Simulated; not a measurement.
# Br4PtK2, PBE: a self-consistent calculation at fixed positions

Program: an electronic-structure code (development build), plane waves with its own PAW datasets. The cell is a known structure type with other elements put in, at an estimated volume. It was generated, and needn't be a real material.

## Input

Lengths are in Å, energies in eV and positions fractional. Keys for the starting density, mixing and convergence are left out.

```yaml
crystal:
  lattice:
    - [7.497103, 0.0, 0.0]
    - [0.0, 7.497103, 0.0]
    - [0.0, 0.0, 4.36024]
  atoms:
    - { symbol: Br, position: [0.23323, 0.23323, 0.0] }
    - { symbol: Br, position: [0.76677, 0.23323, 0.0] }
    - { symbol: Br, position: [0.76677, 0.76677, 0.0] }
    - { symbol: Br, position: [0.23323, 0.76677, 0.0] }
    - { symbol: Pt, position: [0.0, 0.0, 0.0] }
    - { symbol: K, position: [0.5, 0.0, 0.5] }
    - { symbol: K, position: [0.0, 0.5, 0.5] }
kpoints:
  mp_grid: { grid: [3, 3, 4], shift: [0.0, 0.0, 0.5] }
magnetization:
  spin_polarized: false
scf:
  occupations: { method: fermi_dirac, width: 0.0235 }
  lower_state_search: "off"
hamiltonian:
  pseudopotentials: { kind: paw }
  xc: pbe
basis:
  ecutwfc: 420
```

## Result

- Free energy: -26739.3103 eV per cell, -3819.9015 eV per atom (its zero depends on the PAW datasets)
- Energy extrapolated to zero smearing: -26739.3103 eV per cell
- Valence electrons: 64
- k-points at the start of the run: 6
- Spin: not polarised

Electrons near each atom are the smooth valence density's integral over a sphere (radii in Å: Br 1.40, Pt 1.40, K 1.40). The spheres may overlap, only waves up to 11 Å⁻¹ are summed, and the values aren't ionic charges.

| Atom | Electrons |
|---|---|
| Br 1 | 6.12 |
| Br 2 | 6.12 |
| Br 3 | 6.12 |
| Br 4 | 6.12 |
| Pt 5 | 16.95 |
| K 6 | 7.81 |
| K 7 | 7.81 |

Long-wave Fourier components of the smooth valence density, as its integral over the cell times exp(-iG·r), in electrons:

| h k l | d, Å | Re | Im |
|---|---|---|---|
| 0 1 0 | 7.497 | 19.1 | 0.00 |
| 1 0 0 | 7.497 | 19.1 | 0.00 |
| 1 1 0 | 5.301 | 1.10 | 0.00 |
| 1 -1 0 | 5.301 | 1.10 | 0.00 |
| 0 0 1 | 4.360 | 19.3 | 0.00 |
| 0 1 1 | 3.769 | 14.5 | 0.00 |
| 0 1 -1 | 3.769 | 14.5 | 0.00 |
| 1 0 1 | 3.769 | 14.5 | 0.00 |
| 1 0 -1 | 3.769 | 14.5 | 0.00 |
| 0 2 0 | 3.749 | 9.14 | 0.00 |
| 2 0 0 | 3.749 | 9.14 | 0.00 |
| 1 1 1 | 3.368 | 23.0 | 0.00 |
| 1 1 -1 | 3.368 | 23.0 | 0.00 |
| 1 -1 1 | 3.368 | 23.0 | 0.00 |

This state isn't known to be the ground state.
